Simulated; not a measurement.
# P2Y2, PBE with spin-orbit coupling: a self-consistent calculation at fixed positions

Program: an electronic-structure code (development build), plane waves with its own PAW datasets. The cell is strained, with displaced atoms. It was generated, and needn't be a real material.

## Input

Lengths are in Å, energies in eV and positions fractional. Keys for the starting density, mixing and convergence are left out.

```yaml
crystal:
  lattice:
    - [-5.762355, 2.883136, 2.881692]
    - [2.881841, -7.0e-06, 2.883026]
    - [2.881271, 2.882759, 0.000564]
  atoms:
    - { symbol: P, position: [0.023231, 0.94444, 0.013295] }
    - { symbol: P, position: [0.539623, 0.529022, 0.461151] }
    - { symbol: "Y", position: [0.278517, 0.79739, 0.743767] }
    - { symbol: "Y", position: [0.769592, 0.213243, 0.293228] }
kpoints:
  mp_grid: { grid: [3, 5, 5], shift: [0.0, 0.0, 0.0] }
magnetization:
  noncollinear: true
  spin_orbit: true
scf:
  occupations: { method: gaussian, width: 0.0207 }
hamiltonian:
  pseudopotentials: { kind: paw_fr }
  xc: pbe
basis:
  ecutwfc: 420
```

## Result

- Free energy: -9216.3651 eV per cell, -2304.0913 eV per atom (its zero depends on the PAW datasets)
- Energy extrapolated to zero smearing: -9216.3651 eV per cell
- Valence electrons: 32
- k-points at the start of the run: 38
- Spin: spinor wavefunctions, with every site's spin moment under 0.01 μB

Electrons near each atom are the smooth valence density's integral over a sphere (radii in Å: P 1.39, Y 1.40). The spheres may overlap, only waves up to 11 Å⁻¹ are summed, and the values aren't ionic charges.

| Atom | Electrons |
|---|---|
| P 1 | 4.58 |
| P 2 | 4.63 |
| Y 3 | 8.82 |
| Y 4 | 8.87 |

Long-wave Fourier components of the smooth valence density, as its integral over the cell times exp(-iG·r), in electrons:

| h k l | d, Å | Re | Im |
|---|---|---|---|
| 1 0 0 | 6.656 | -0.41 | 0.51 |
| 0 1 0 | 3.477 | 3.09 | 1.21 |
| 0 0 1 | 3.476 | -1.83 | -0.62 |
| 1 -1 -1 | 3.476 | -1.09 | -0.26 |
| 1 -1 0 | 3.329 | -6.98 | 0.08 |
| 0 1 1 | 3.329 | -6.99 | 2.51 |
| 2 0 0 | 3.328 | -6.94 | 1.70 |
| 1 0 -1 | 3.328 | -7.18 | -0.88 |
| 1 0 1 | 2.883 | 12.9 | -2.98 |
| 1 1 0 | 2.883 | 12.5 | -2.12 |
| 2 -1 -1 | 2.881 | 12.6 | -3.34 |
| 1 1 1 | 2.646 | 1.19 | 0.04 |
| 2 -1 0 | 2.645 | -2.03 | 0.10 |
| 2 0 -1 | 2.644 | 2.18 | 0.25 |

This state isn't known to be the ground state.
